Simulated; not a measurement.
# Ho2Ag2Cl4, PBE: a self-consistent calculation at fixed positions

Program: an electronic-structure code (development build), plane waves with its own PAW datasets. The cell is a known structure type with other elements put in, at an estimated volume. It was generated, and needn't be a real material.

## Input

Lengths are in Å, energies in eV and positions fractional. Keys for the starting density, mixing and convergence are left out.

```yaml
crystal:
  lattice:
    - [0.0, 6.299037, 0.0]
    - [6.299037, 0.0, 0.0]
    - [3.149518, 3.149518, -5.917853]
  atoms:
    - { symbol: Ho, position: [0.5, 0.5, 0.0] }
    - { symbol: Ho, position: [0.25, 0.75, 0.5] }
    - { symbol: Ag, position: [0.0, 0.0, 0.0] }
    - { symbol: Ag, position: [0.75, 0.25, 0.5] }
    - { symbol: Cl, position: [0.375, 0.385, 0.75] }
    - { symbol: Cl, position: [0.615, 0.125, 0.25] }
    - { symbol: Cl, position: [0.875, 0.865, 0.75] }
    - { symbol: Cl, position: [0.135, 0.625, 0.25] }
kpoints:
  mp_grid: { grid: [3, 3, 3], shift: [0.0, 0.0, 0.5] }
magnetization:
  spin_polarized: false
scf:
  occupations: { method: fermi_dirac }
  lower_state_search: "off"
hamiltonian:
  pseudopotentials: { kind: paw }
  xc: pbe
basis:
  ecutwfc: 420
```

## Result

- Free energy: -42140.9412 eV per cell, -5267.6176 eV per atom (its zero depends on the PAW datasets)
- Energy extrapolated to zero smearing: -42140.2541 eV per cell
- Valence electrons: 108
- k-points at the start of the run: 6
- Spin: not polarised

Electrons near each atom are the smooth valence density's integral over a sphere (radii in Å: Ho 1.40, Ag 1.40, Cl 1.28). The spheres may overlap, only waves up to 11 Å⁻¹ are summed, and the values aren't ionic charges.

| Atom | Electrons |
|---|---|
| Ho 1 | 19.05 |
| Ho 2 | 19.05 |
| Ag 3 | 17.90 |
| Ag 4 | 17.90 |
| Cl 5 | 6.28 |
| Cl 6 | 6.28 |
| Cl 7 | 6.28 |
| Cl 8 | 6.28 |

Long-wave Fourier components of the smooth valence density, as its integral over the cell times exp(-iG·r), in electrons:

| h k l | d, Å | Re | Im |
|---|---|---|---|
| 0 1 0 | 5.561 | -1.75 | 1.75 |
| 0 1 1 | 5.561 | -1.75 | -1.75 |
| 1 0 0 | 5.561 | -1.75 | -1.75 |
| 1 0 1 | 5.561 | -1.75 | 1.75 |
| 1 1 0 | 3.559 | 58.4 | 17.2 |
| 1 -1 1 | 3.559 | 58.4 | 17.2 |
| 1 -1 -1 | 3.559 | 58.4 | -17.2 |
| 1 1 2 | 3.559 | 58.4 | -17.2 |
| 1 0 -1 | 3.344 | -0.66 | 0.66 |
| 0 1 2 | 3.344 | -0.66 | 0.66 |
| 0 1 -1 | 3.344 | -0.66 | -0.66 |
| 1 0 2 | 3.344 | -0.66 | -0.66 |
| 0 2 1 | 3.150 | 39.6 | 0.00 |
| 2 0 1 | 3.150 | 39.6 | 0.00 |

This state isn't known to be the ground state.
